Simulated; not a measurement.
# CrRb2F6, a composed functional: a self-consistent calculation at fixed positions

Program: an electronic-structure code (development build), plane waves with its own PAW datasets. The cell is strained, with displaced atoms. It was generated, and needn't be a real material.

## Input

Lengths are in Å, energies in eV and positions fractional. Keys for the starting density, mixing and convergence are left out.

```yaml
crystal:
  lattice:
    - [0.088238, 4.286055, 4.11288]
    - [4.548378, -0.108054, 4.309172]
    - [4.474001, 4.40797, -0.033677]
  atoms:
    - { symbol: Cr, position: [0.006215, 0.014454, 0.986833] }
    - { symbol: Rb, position: [0.261029, 0.247819, 0.253389] }
    - { symbol: Rb, position: [0.741665, 0.757737, 0.753031] }
    - { symbol: F, position: [0.798226, 0.196903, 0.206785] }
    - { symbol: F, position: [0.1999, 0.796359, 0.209138] }
    - { symbol: F, position: [0.195702, 0.799787, 0.78841] }
    - { symbol: F, position: [0.795859, 0.205379, 0.799044] }
    - { symbol: F, position: [0.202377, 0.207991, 0.792822] }
    - { symbol: F, position: [0.796351, 0.800364, 0.188238] }
kpoints:
  mp_grid: { grid: [4, 4, 4], shift: [0.5, 0.5, 0.0] }
magnetization:
  spin_polarized: false
scf:
  occupations: { method: fermi_dirac }
  lower_state_search: "off"
hamiltonian:
  pseudopotentials: { kind: paw }
  xc: { exchange: r2scan, correlation: pbesol }
basis:
  ecutwfc: 500
```

## Result

- Free energy: -14831.3516 eV per cell, -1647.9280 eV per atom (its zero depends on the PAW datasets)
- Energy extrapolated to zero smearing: -14831.1792 eV per cell
- Valence electrons: 74
- k-points at the start of the run: 32
- Spin: not polarised

Electrons near each atom are the smooth valence density's integral over a sphere (radii in Å: Cr 1.40, Rb 1.40, F 0.96). The spheres may overlap, only waves up to 11 Å⁻¹ are summed, and the values aren't ionic charges.

| Atom | Electrons |
|---|---|
| Cr 1 | 16.25 |
| Rb 2 | 7.45 |
| Rb 3 | 7.45 |
| F 4 | 6.78 |
| F 5 | 6.76 |
| F 6 | 6.76 |
| F 7 | 6.80 |
| F 8 | 6.84 |
| F 9 | 6.78 |

Long-wave Fourier components of the smooth valence density, as the integral over the cell of the density times exp(-iG·r), in electrons:

| h k l | d, Å | Re | Im |
|---|---|---|---|
| 0 1 0 | 5.185 | 23.6 | -1.00 |
| 0 0 1 | 5.067 | 22.6 | 1.07 |
| 1 1 1 | 5.011 | 22.3 | -0.28 |
| 1 0 0 | 4.876 | 22.3 | -0.26 |
| 0 1 1 | 4.465 | 13.7 | 0.12 |
| 1 0 1 | 4.396 | 13.8 | 2.19 |
| 1 1 0 | 4.221 | 13.9 | -0.38 |
| 1 1 2 | 3.140 | 10.1 | 0.66 |
| 0 1 -1 | 3.130 | 10.7 | -1.04 |
| 1 2 1 | 3.127 | 10.3 | -2.72 |
| 1 -1 0 | 3.125 | 10.9 | 0.65 |
| 1 0 -1 | 3.011 | 10.3 | -0.11 |
| 2 1 1 | 2.967 | 9.79 | -0.87 |
| 0 2 1 | 2.714 | 5.39 | -1.19 |

This state isn't known to be the ground state. Spin polarisation was switched off, and a magnetic state may lie much lower.
